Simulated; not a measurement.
# ZnY3Cu4Mg2, a composed functional: a self-consistent calculation at fixed positions

Program: an electronic-structure code (development build), plane waves with its own PAW datasets. The cell is a crystal's, with a point defect. It was generated, and needn't be a real material.

## Input

Lengths are in Å, energies in eV and positions fractional. Keys for the starting density, mixing and convergence are left out.

```yaml
crystal:
  lattice:
    - [7.321218, -0.003066, -0.052451]
    - [-0.003066, 7.298163, -0.054062]
    - [-0.025728, -0.026518, 3.516283]
  atoms:
    - { symbol: Zn, position: [0.161049, 0.683991, 0.508361] }
    - { symbol: "Y", position: [0.323052, 0.16714, 0.478796] }
    - { symbol: "Y", position: [0.813809, 0.330504, 0.500275] }
    - { symbol: "Y", position: [0.678695, 0.823127, 0.523135] }
    - { symbol: Cu, position: [0.344598, 0.900063, 0.998534] }
    - { symbol: Cu, position: [0.13885, 0.368394, 0.981646] }
    - { symbol: Cu, position: [0.61211, 0.168338, 0.989593] }
    - { symbol: Cu, position: [0.857232, 0.601996, 0.013858] }
    - { symbol: Mg, position: [0.012168, 0.998121, 0.993058] }
    - { symbol: Mg, position: [0.498939, 0.49895, 0.051017] }
kpoints:
  mp_grid: { grid: [3, 3, 5], shift: [0.5, 0.0, 0.0] }
magnetization:
  spin_polarized: false
scf:
  occupations: { method: fermi_dirac }
  lower_state_search: "off"
hamiltonian:
  pseudopotentials: { kind: paw }
  xc: { exchange: pbe, correlation: pbe }
basis:
  ecutwfc: 420
```

## Result

- Free energy: -45213.3782 eV per cell, -4521.3378 eV per atom (its zero depends on the PAW datasets)
- Energy extrapolated to zero smearing: -45213.2696 eV per cell
- Valence electrons: 141
- k-points at the start of the run: 23
- Spin: not polarised

Electrons near each atom are the smooth valence density's integral over a sphere (radii in Å: Zn 1.40, Y 1.40, Cu 1.40, Mg 1.40). The spheres may overlap, only waves up to 11 Å⁻¹ are summed, and the values aren't ionic charges.

| Atom | Electrons |
|---|---|
| Zn 1 | 10.99 |
| Y 2 | 9.15 |
| Y 3 | 9.13 |
| Y 4 | 8.94 |
| Cu 5 | 18.62 |
| Cu 6 | 18.55 |
| Cu 7 | 18.74 |
| Cu 8 | 18.66 |
| Mg 9 | 9.06 |
| Mg 10 | 9.09 |

Long-wave Fourier components of the smooth valence density, as its integral over the cell times exp(-iG·r), in electrons:

| h k l | d, Å | Re | Im |
|---|---|---|---|
| 1 0 0 | 7.321 | 0.29 | -4.48 |
| 0 1 0 | 7.298 | -3.41 | -5.40 |
| 1 -1 0 | 5.171 | -22.4 | -15.5 |
| 1 1 0 | 5.166 | -18.2 | -2.59 |
| 2 0 0 | 3.660 | -10.8 | -5.84 |
| 0 2 0 | 3.649 | -1.53 | 0.50 |
| 0 0 1 | 3.516 | 49.3 | 0.09 |
| 2 -1 0 | 3.273 | 23.3 | 8.27 |
| 2 1 0 | 3.271 | -20.9 | -3.11 |
| 1 -2 0 | 3.267 | -20.9 | -4.70 |
| 1 2 0 | 3.264 | 28.2 | -2.32 |
| 1 0 -1 | 3.187 | -3.34 | -3.14 |
| 0 1 -1 | 3.186 | -2.20 | -12.4 |
| 1 0 1 | 3.151 | -1.70 | 1.54 |

This state isn't known to be the ground state.
